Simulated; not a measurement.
# Te2Rb4O6, r2SCAN +U: a self-consistent calculation at fixed positions

Program: an electronic-structure code (development build), plane waves with its own PAW datasets. The cell is strained, with displaced atoms. It was generated, and needn't be a real material.

## Input

Lengths are in Å, energies in eV and positions fractional. Keys for the starting density, mixing and convergence are left out.

```yaml
crystal:
  lattice:
    - [-0.013599, 6.530151, 0.017248]
    - [5.640084, -3.27687, -0.004553]
    - [-0.005425, -0.019936, -7.533082]
  atoms:
    - { symbol: Te, position: [0.345199, 0.679488, 0.645053] }
    - { symbol: Te, position: [0.671181, 0.32659, 0.353727] }
    - { symbol: Rb, position: [0.664537, 0.33395, 0.87613] }
    - { symbol: Rb, position: [0.336518, 0.670101, 0.122839] }
    - { symbol: O, position: [0.766882, 0.534071, 0.54333] }
    - { symbol: O, position: [0.232254, 0.465187, 0.454827] }
    - { symbol: Rb, position: [0.992782, 0.997264, 0.50358] }
    - { symbol: Rb, position: [0.99738, 0.003377, 0.998583] }
    - { symbol: O, position: [0.189293, 0.813969, 0.779521] }
    - { symbol: O, position: [0.376666, 0.183017, 0.213582] }
    - { symbol: O, position: [0.811354, 0.190538, 0.217312] }
    - { symbol: O, position: [0.623711, 0.816971, 0.782103] }
kpoints:
  mp_grid: { grid: [3, 3, 3], shift: [0.0, 0.0, 0.0] }
magnetization:
  spin_polarized: false
scf:
  occupations: { method: tetrahedron }
  lower_state_search: "off"
hamiltonian:
  pseudopotentials: { kind: paw }
  xc: r2scan
  hubbard:
    projectors: all-electron-ortho-atomic
    sites: [{ species: Te, l: p, u_eff: 4.9 }]
basis:
  ecutwfc: 500
```

## Result

- Free energy: -30502.6820 eV per cell, -2541.8902 eV per atom (its zero depends on the PAW datasets)
- Valence electrons: 104
- k-points at the start of the run: 14
- Spin: not polarised

Electrons near each atom are the smooth valence density's integral over a sphere (radii in Å: Te 1.40, Rb 1.40, O 0.95). The spheres may overlap, only waves up to 11 Å⁻¹ are summed, and the values aren't ionic charges.

| Atom | Electrons |
|---|---|
| Te 1 | 14.70 |
| Te 2 | 14.71 |
| Rb 3 | 7.46 |
| Rb 4 | 7.46 |
| O 5 | 5.68 |
| O 6 | 5.65 |
| Rb 7 | 7.50 |
| Rb 8 | 7.51 |
| O 9 | 5.64 |
| O 10 | 5.62 |
| O 11 | 5.69 |
| O 12 | 5.69 |

Eigenvalues of the Hubbard occupation matrices (for one spin):

- Te 1 5p: 0.32 0.34 0.74
- Te 2 5p: 0.32 0.34 0.73

Long-wave Fourier components of the smooth valence density, as its integral over the cell times exp(-iG·r), in electrons:

| h k l | d, Å | Re | Im |
|---|---|---|---|
| 0 0 1 | 7.533 | -13.0 | 0.19 |
| 1 -1 0 | 5.660 | -10.1 | 0.71 |
| 1 0 0 | 5.639 | -9.68 | 1.13 |
| 0 1 0 | 5.633 | -6.69 | 0.20 |
| 1 -1 -1 | 4.533 | 9.84 | -1.23 |
| 1 0 -1 | 4.526 | -7.26 | 0.10 |
| 1 -1 1 | 4.517 | -6.57 | 0.52 |
| 0 1 -1 | 4.514 | 44.2 | -1.23 |
| 0 1 1 | 4.508 | -15.9 | 0.08 |
| 1 0 1 | 4.503 | 9.43 | -1.16 |
| 0 0 2 | 3.767 | -4.84 | -0.54 |
| 2 -1 0 | 3.265 | 30.5 | -1.05 |
| 1 -2 0 | 3.261 | 35.6 | 0.08 |
| 1 1 0 | 3.250 | 35.4 | -1.43 |

This state isn't known to be the ground state.
